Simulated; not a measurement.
# AgCeRh3LuB, PBE: a self-consistent calculation at fixed positions

Program: an electronic-structure code (development build), plane waves with its own PAW datasets. The cell is a stack of two films. It was generated, and needn't be a real material.

## Input

Lengths are in Å, energies in eV and positions fractional. Keys for the starting density, mixing and convergence are left out.

```yaml
crystal:
  lattice:
    - [4.834218, -0.017401, 0.038382]
    - [0.014516, -3.973649, 0.007752]
    - [0.059994, -0.014525, 7.432863]
  atoms:
    - { symbol: Ag, position: [0.987525, 0.6726, 0.198133] }
    - { symbol: Ce, position: [0.484599, 0.151727, 0.206147] }
    - { symbol: Rh, position: [0.48286, 0.568652, 0.54004] }
    - { symbol: Rh, position: [0.98564, 0.59633, 0.803869] }
    - { symbol: Rh, position: [0.995983, 0.130278, 0.543157] }
    - { symbol: Lu, position: [0.494172, 0.068801, 0.793286] }
    - { symbol: B, position: [0.984622, 0.582961, 0.549194] }
kpoints:
  mp_grid: { grid: [4, 5, 3], shift: [0.5, 0.5, 0.0] }
magnetization:
  spin_polarized: false
scf:
  occupations: { method: fermi_dirac }
  lower_state_search: "off"
hamiltonian:
  pseudopotentials: { kind: paw }
  xc: pbe
basis:
  ecutwfc: 420
```

## Result

- Free energy: -48263.7225 eV per cell, -6894.8175 eV per atom (its zero depends on the PAW datasets)
- Energy extrapolated to zero smearing: -48263.5397 eV per cell
- Valence electrons: 110
- k-points at the start of the run: 30
- Spin: not polarised

Electrons near each atom are the smooth valence density's integral over a sphere (radii in Å: Ag 1.40, Ce 1.40, Rh 1.40, Lu 1.40, B 1.15). The spheres may overlap, only waves up to 11 Å⁻¹ are summed, and the values aren't ionic charges.

| Atom | Electrons |
|---|---|
| Ag 1 | 18.03 |
| Ce 2 | 9.30 |
| Rh 3 | 16.18 |
| Rh 4 | 16.33 |
| Rh 5 | 16.57 |
| Lu 6 | 22.90 |
| B 7 | 3.55 |

Long-wave Fourier components of the smooth valence density, as its integral over the cell times exp(-iG·r), in electrons:

| h k l | d, Å | Re | Im |
|---|---|---|---|
| 0 0 1 | 7.432 | -13.0 | 19.7 |
| 1 0 0 | 4.834 | 3.42 | 0.05 |
| 1 0 1 | 4.082 | 0.49 | -12.4 |
| 1 0 -1 | 4.023 | -0.03 | 14.9 |
| 0 1 0 | 3.974 | -0.48 | 3.73 |
| 0 0 2 | 3.716 | -19.7 | -7.74 |
| 0 1 1 | 3.510 | 13.2 | 14.7 |
| 0 1 -1 | 3.499 | -5.01 | -3.20 |
| 1 1 0 | 3.080 | -18.7 | 15.8 |
| 1 -1 0 | 3.059 | -15.7 | -17.6 |
| 1 0 2 | 2.969 | 0.86 | -9.89 |
| 1 0 -2 | 2.924 | 1.31 | 7.29 |
| 1 1 1 | 2.859 | -20.6 | 6.82 |
| 1 -1 1 | 2.836 | -26.3 | -31.8 |

This state isn't known to be the ground state.
